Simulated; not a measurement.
# F4Ni2, PBE with spin-orbit coupling: a self-consistent calculation at fixed positions

Program: an electronic-structure code (development build), plane waves with its own PAW datasets. The cell is strained, with displaced atoms. It was generated, and needn't be a real material.

## Input

Lengths are in Å, energies in eV and positions fractional. Keys for the starting density, mixing and convergence are left out.

```yaml
crystal:
  lattice:
    - [4.600197, -0.088177, 0.028692]
    - [-0.088177, 4.585923, 0.035532]
    - [0.019028, 0.023564, 2.985369]
  atoms:
    - { symbol: F, position: [0.304883, 0.300486, 0.003837] }
    - { symbol: F, position: [0.181001, 0.800769, 0.49453] }
    - { symbol: F, position: [0.702163, 0.693804, 0.990211] }
    - { symbol: F, position: [0.799998, 0.196977, 0.501028] }
    - { symbol: Ni, position: [0.00874, 0.988779, 0.002026], spin: 2, spin_axis: [0.00637, 0.00789, 0.99995] }
    - { symbol: Ni, position: [0.498622, 0.496706, 0.512681], spin: -2, spin_axis: [0.00637, 0.00789, 0.99995] }
kpoints:
  mp_grid: { grid: [4, 4, 6], shift: [0.5, 0.5, 0.5] }
magnetization:
  noncollinear: true
  spin_orbit: true
scf:
  occupations: { method: methfessel_paxton, width: 0.2696 }
hamiltonian:
  pseudopotentials: { kind: paw_fr }
  xc: pbe
basis:
  ecutwfc: 420
```

## Result

- Free energy: -14912.3283 eV per cell, -2485.3881 eV per atom (its zero depends on the PAW datasets)
- Energy extrapolated to zero smearing: -14912.3284 eV per cell
- Valence electrons: 64
- k-points at the start of the run: 96
- Spin: spinor wavefunctions
- Total spin moment of the cell: about (0.0, 0.0, 0.0) μB

Electrons near each atom are the smooth valence density's integral over a sphere (radii in Å: F 0.96, Ni 1.38). The spheres may overlap, only waves up to 11 Å⁻¹ are summed, and the values aren't ionic charges. The spin moments are the program's own, under a smooth weight round each atom that overlaps its neighbours', so an atom can show some of a neighbour's spin and they needn't add up to the total.

| Atom | Electrons | Spin moment (x, y, z), μB |
|---|---|---|
| F 1 | 6.76 | 0.00, 0.00, -0.11 |
| F 2 | 6.76 | 0.00, 0.00, 0.16 |
| F 3 | 6.76 | 0.00, 0.00, -0.09 |
| F 4 | 6.73 | 0.00, 0.00, 0.07 |
| Ni 5 | 18.04 | 0.01, 0.01, 1.57 |
| Ni 6 | 17.88 | -0.01, -0.01, -1.57 |

Long-wave Fourier components of the smooth valence density, as its integral over the cell times exp(-iG·r), in electrons:

| h k l | d, Å | Re | Im |
|---|---|---|---|
| 1 0 0 | 4.597 | 0.59 | -0.60 |
| 0 1 0 | 4.583 | -0.14 | 0.71 |
| 1 -1 0 | 3.310 | 30.5 | -2.83 |
| 1 1 0 | 3.185 | 29.8 | 1.40 |
| 0 0 1 | 2.985 | 0.02 | 0.95 |
| 0 1 1 | 2.520 | 18.0 | -0.21 |
| 1 0 1 | 2.519 | 17.3 | -1.97 |
| 1 0 -1 | 2.489 | 18.3 | 0.52 |
| 0 1 -1 | 2.483 | 18.2 | 2.26 |
| 2 0 0 | 2.299 | 9.33 | -1.56 |
| 0 2 0 | 2.292 | 8.80 | 1.77 |
| 1 -1 -1 | 2.219 | 15.6 | -2.31 |
| 1 -1 1 | 2.214 | 15.4 | -0.26 |
| 1 1 1 | 2.200 | -15.4 | -0.20 |

This state isn't known to be the ground state.
